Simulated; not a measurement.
# As2Ta2Rb2, r2SCAN: a self-consistent calculation at fixed positions

Program: an electronic-structure code (development build), plane waves with its own PAW datasets. The cell is a known structure type with other elements put in, then strained and with its atoms displaced. It was generated, and needn't be a real material.

## Input

Lengths are in Å, energies in eV and positions fractional. Keys for the starting density, mixing and convergence are left out.

```yaml
crystal:
  lattice:
    - [4.4688, -0.006472, -0.022714]
    - [-0.006472, 4.385695, 0.015793]
    - [-0.041628, 0.028944, 8.14543]
  atoms:
    - { symbol: As, position: [0.028738, 0.472456, 0.233165] }
    - { symbol: As, position: [0.48521, 0.023498, 0.828439] }
    - { symbol: Ta, position: [0.992518, 0.016574, 0.024964] }
    - { symbol: Ta, position: [0.476296, 0.515226, 0.003561] }
    - { symbol: Rb, position: [0.976077, 0.512009, 0.643249] }
    - { symbol: Rb, position: [0.520809, 0.993575, 0.351139] }
kpoints:
  mp_grid: { grid: [4, 4, 3], shift: [0.5, 0.0, 0.5] }
magnetization:
  spin_polarized: false
scf:
  occupations: { method: fermi_dirac, width: 0.1399 }
  lower_state_search: "off"
hamiltonian:
  pseudopotentials: { kind: paw }
  xc: r2scan
basis:
  ecutwfc: 500
```

## Result

- Free energy: -36174.5078 eV per cell, -6029.0846 eV per atom (its zero depends on the PAW datasets)
- Energy extrapolated to zero smearing: -36174.3810 eV per cell
- Valence electrons: 74
- k-points at the start of the run: 24
- Spin: not polarised

Electrons near each atom are the smooth valence density's integral over a sphere (radii in Å: As 1.40, Ta 1.40, Rb 1.40). The spheres may overlap, only waves up to 11 Å⁻¹ are summed, and the values aren't ionic charges.

| Atom | Electrons |
|---|---|
| As 1 | 14.21 |
| As 2 | 14.31 |
| Ta 3 | 11.02 |
| Ta 4 | 11.06 |
| Rb 5 | 7.51 |
| Rb 6 | 7.55 |

Long-wave Fourier components of the smooth valence density, as its integral over the cell times exp(-iG·r), in electrons:

| h k l | d, Å | Re | Im |
|---|---|---|---|
| 0 0 1 | 8.145 | 22.0 | -3.90 |
| 1 0 0 | 4.469 | -0.02 | -2.65 |
| 0 1 0 | 4.386 | 0.00 | -3.32 |
| 0 0 2 | 4.072 | -4.35 | 4.34 |
| 1 0 -1 | 3.935 | -3.27 | 11.8 |
| 1 0 1 | 3.901 | -5.60 | -16.8 |
| 0 1 1 | 3.873 | 3.51 | 10.4 |
| 0 1 -1 | 3.850 | 4.99 | -13.3 |
| 1 -1 0 | 3.135 | -15.3 | 3.59 |
| 1 1 0 | 3.126 | -16.0 | 0.69 |
| 1 0 -2 | 3.025 | -4.63 | 21.4 |
| 0 1 2 | 2.995 | 4.37 | 19.0 |
| 1 0 2 | 2.995 | -3.56 | -18.7 |
| 0 1 -2 | 2.974 | 2.73 | -14.1 |

This state isn't known to be the ground state.
